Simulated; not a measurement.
# SmCl2, PBE +U: a self-consistent calculation at fixed positions

Program: an electronic-structure code (development build), plane waves with its own PAW datasets. The cell is a known structure type with other elements put in, at an estimated volume. It was generated, and needn't be a real material.

## Input

Lengths are in Å, energies in eV and positions fractional. Keys for the starting density, mixing and convergence are left out.

```yaml
crystal:
  lattice:
    - [0.0, 3.40239066, 3.40239066]
    - [3.40239066, 0.0, 3.40239066]
    - [3.40239066, 3.40239066, 0.0]
  atoms:
    - { symbol: Sm, position: [0.0, 0.0, 0.0], spin: 6.0 }
    - { symbol: Cl, position: [0.25, 0.25, 0.25] }
    - { symbol: Cl, position: [0.75, 0.75, 0.75] }
kpoints:
  mp_grid: { grid: [5, 5, 5], shift: [0.0, 0.0, 0.0] }
magnetization:
  spin_polarized: true
scf:
  occupations: { method: fermi_dirac, width: 0.0195 }
hamiltonian:
  pseudopotentials: { kind: paw }
  xc: pbe
  hubbard:
    projectors: all-electron-ortho-atomic
    sites: [{ species: Sm, l: f, u_eff: 4.12 }]
basis:
  ecutwfc: 420
```

## Result

- Free energy: -10410.3210 eV per cell, -3470.1070 eV per atom (its zero depends on the PAW datasets)
- Energy extrapolated to zero smearing: -10410.3210 eV per cell
- Valence electrons: 30
- k-points at the start of the run: 10
- Spin: collinear
- Total spin moment of the cell: about 6.0 μB

Electrons near each atom are the smooth valence density's integral over a sphere (radii in Å: Sm 1.40, Cl 1.28). The spheres may overlap, only waves up to 11 Å⁻¹ are summed, and the values aren't ionic charges. The spin moments are the program's own, from other spheres that don't overlap.

| Atom | Electrons | Spin moment, μB |
|---|---|---|
| Sm 1 | 13.79 | 5.87 |
| Cl 2 | 6.29 | -0.01 |
| Cl 3 | 6.29 | -0.01 |

Eigenvalues of the Hubbard occupation matrices (spin up; spin down):

- Sm 1 4f: 0.01 0.99 0.99 0.99 0.99 0.99 0.99; 0.00 0.00 0.00 0.00 0.00 0.00 0.01

Long-wave Fourier components of the smooth valence density, as the integral over the cell of the density times exp(-iG·r), in electrons:

| h k l | d, Å | Re | Im |
|---|---|---|---|
| 0 0 1 | 3.929 | 10.9 | 0.00 |
| 0 1 0 | 3.929 | 10.9 | 0.00 |
| 1 0 0 | 3.929 | 10.9 | 0.00 |
| 1 1 1 | 3.929 | 10.9 | 0.00 |
| 0 1 1 | 3.402 | 1.53 | 0.00 |
| 1 0 1 | 3.402 | 1.53 | 0.00 |
| 1 1 0 | 3.402 | 1.53 | 0.00 |
| 0 1 -1 | 2.406 | 11.8 | 0.00 |
| 1 0 -1 | 2.406 | 11.8 | 0.00 |
| 1 1 2 | 2.406 | 11.8 | 0.00 |
| 1 2 1 | 2.406 | 11.8 | 0.00 |
| 1 -1 0 | 2.406 | 11.8 | 0.00 |
| 2 1 1 | 2.406 | 11.8 | 0.00 |
| 1 1 -1 | 2.052 | 5.54 | 0.00 |

This state isn't known to be the ground state. An open f shell has many self-consistent states, and a run often ends in a higher one.
